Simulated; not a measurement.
# Tl2Ni3Hf, r2SCAN: a self-consistent calculation at fixed positions

Program: an electronic-structure code (development build), plane waves with its own PAW datasets. The cell is a known structure type with other elements put in, at an estimated volume. It was generated, and needn't be a real material.

## Input

Lengths are in Å, energies in eV and positions fractional. Keys for the starting density, mixing and convergence are left out.

```yaml
crystal:
  lattice:
    - [2.87951574, 4.98746425, 0.0]
    - [-2.87951574, 4.98746425, 0.0]
    - [0.0, 0.0, 3.61248338]
  atoms:
    - { symbol: Tl, position: [0.3333, 0.3334, 0.0] }
    - { symbol: Tl, position: [0.6666, 0.6667, 0.0] }
    - { symbol: Ni, position: [0.5, 0.5, 0.5] }
    - { symbol: Ni, position: [0.5, 0.0, 0.5] }
    - { symbol: Ni, position: [0.0, 0.5, 0.5] }
    - { symbol: Hf, position: [0.0, 0.0, 0.0] }
kpoints:
  mp_grid: { grid: [4, 4, 5], shift: [0.0, 0.0, 0.5] }
magnetization:
  spin_polarized: false
scf:
  occupations: { method: fermi_dirac }
  lower_state_search: "off"
hamiltonian:
  pseudopotentials: { kind: paw }
  xc: r2scan
basis:
  ecutwfc: 500
```

## Result

- Free energy: -56182.7167 eV per cell, -9363.7861 eV per atom (its zero depends on the PAW datasets)
- Energy extrapolated to zero smearing: -56182.6085 eV per cell
- Valence electrons: 106
- k-points at the start of the run: 21
- Spin: not polarised

Electrons near each atom are the smooth valence density's integral over a sphere (radii in Å: Tl 1.40, Ni 1.38, Hf 1.40). The spheres may overlap, only waves up to 11 Å⁻¹ are summed, and the values aren't ionic charges.

| Atom | Electrons |
|---|---|
| Tl 1 | 11.81 |
| Tl 2 | 11.81 |
| Ni 3 | 17.85 |
| Ni 4 | 17.84 |
| Ni 5 | 17.84 |
| Hf 6 | 23.46 |

Long-wave Fourier components of the smooth valence density, as its integral over the cell times exp(-iG·r), in electrons:

| h k l | d, Å | Re | Im |
|---|---|---|---|
| 0 1 0 | 4.987 | -4.36 | 0.00 |
| 1 0 0 | 4.987 | -4.36 | 0.00 |
| 1 1 0 | 4.987 | -4.35 | 0.00 |
| 0 0 1 | 3.612 | -8.83 | 0.00 |
| 0 1 1 | 2.926 | 23.7 | 0.00 |
| 0 1 -1 | 2.926 | 23.7 | 0.00 |
| 1 0 1 | 2.926 | 23.7 | 0.00 |
| 1 0 -1 | 2.926 | 23.7 | 0.00 |
| 1 1 1 | 2.926 | 23.7 | 0.00 |
| 1 1 -1 | 2.926 | 23.7 | 0.00 |
| 1 -1 0 | 2.880 | 16.6 | 0.01 |
| 1 2 0 | 2.880 | 16.6 | 0.00 |
| 2 1 0 | 2.880 | 16.6 | 0.00 |
| 0 2 0 | 2.494 | 46.5 | 0.00 |

This state isn't known to be the ground state.
